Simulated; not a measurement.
# CsHgF3, HSE06: a self-consistent calculation at fixed positions

Program: an electronic-structure code (development build), plane waves with its own PAW datasets. The cell is a known structure type with other elements put in, at an estimated volume. It was generated, and needn't be a real material.

## Input

Lengths are in Å, energies in eV and positions fractional. Keys for the starting density, mixing and convergence are left out.

```yaml
crystal:
  lattice:
    - [4.418235, 0.0, 0.0]
    - [0.0, 4.418235, 0.0]
    - [0.0, 0.0, 4.418235]
  atoms:
    - { symbol: Cs, position: [0.0, 0.0, 0.0] }
    - { symbol: Hg, position: [0.5, 0.5, 0.5] }
    - { symbol: F, position: [0.0, 0.5, 0.5] }
    - { symbol: F, position: [0.5, 0.0, 0.5] }
    - { symbol: F, position: [0.5, 0.5, 0.0] }
kpoints:
  mp_grid: { grid: [3, 3, 3], shift: [0, 0, 0] }
magnetization:
  spin_polarized: false
scf:
  occupations: { method: fermi_dirac }
hamiltonian:
  pseudopotentials: { kind: paw }
  xc: hse06
basis:
  ecutwfc: 420
```

## Result

The hybrid ran on the mesh above. Its free energy and density were then corrected to a 4×4×4 mesh, by adding the change that a PBE run showed between the two meshes.

- Free energy: -21918.1785 eV per cell, -4383.6357 eV per atom (its zero depends on the PAW datasets)
- Valence electrons: 50
- k-points at the start of the run: 4
- Spin: not polarised

Electrons near each atom are the smooth valence density's integral over a sphere (radii in Å: Cs 1.40, Hg 1.40, F 0.96). The spheres may overlap, only waves up to 11 Å⁻¹ are summed, and the values aren't ionic charges.

| Atom | Electrons |
|---|---|
| Cs 1 | 6.72 |
| Hg 2 | 18.55 |
| F 3 | 6.74 |
| F 4 | 6.74 |
| F 5 | 6.74 |

Long-wave Fourier components of the smooth valence density, as its integral over the cell times exp(-iG·r), in electrons:

| h k l | d, Å | Re | Im |
|---|---|---|---|
| 0 0 1 | 4.418 | -16.8 | 0.00 |
| 0 1 0 | 4.418 | -16.8 | 0.00 |
| 1 0 0 | 4.418 | -16.8 | 0.00 |
| 0 1 1 | 3.124 | 10.5 | 0.00 |
| 0 1 -1 | 3.124 | 10.5 | 0.00 |
| 1 0 1 | 3.124 | 10.5 | 0.00 |
| 1 0 -1 | 3.124 | 10.5 | 0.00 |
| 1 1 0 | 3.124 | 10.5 | 0.00 |
| 1 -1 0 | 3.124 | 10.5 | 0.00 |
| 1 1 1 | 2.551 | 6.19 | 0.00 |
| 1 1 -1 | 2.551 | 6.19 | 0.00 |
| 1 -1 1 | 2.551 | 6.19 | 0.00 |
| 1 -1 -1 | 2.551 | 6.19 | 0.00 |
| 0 0 2 | 2.209 | 23.6 | 0.00 |

This state isn't known to be the ground state.
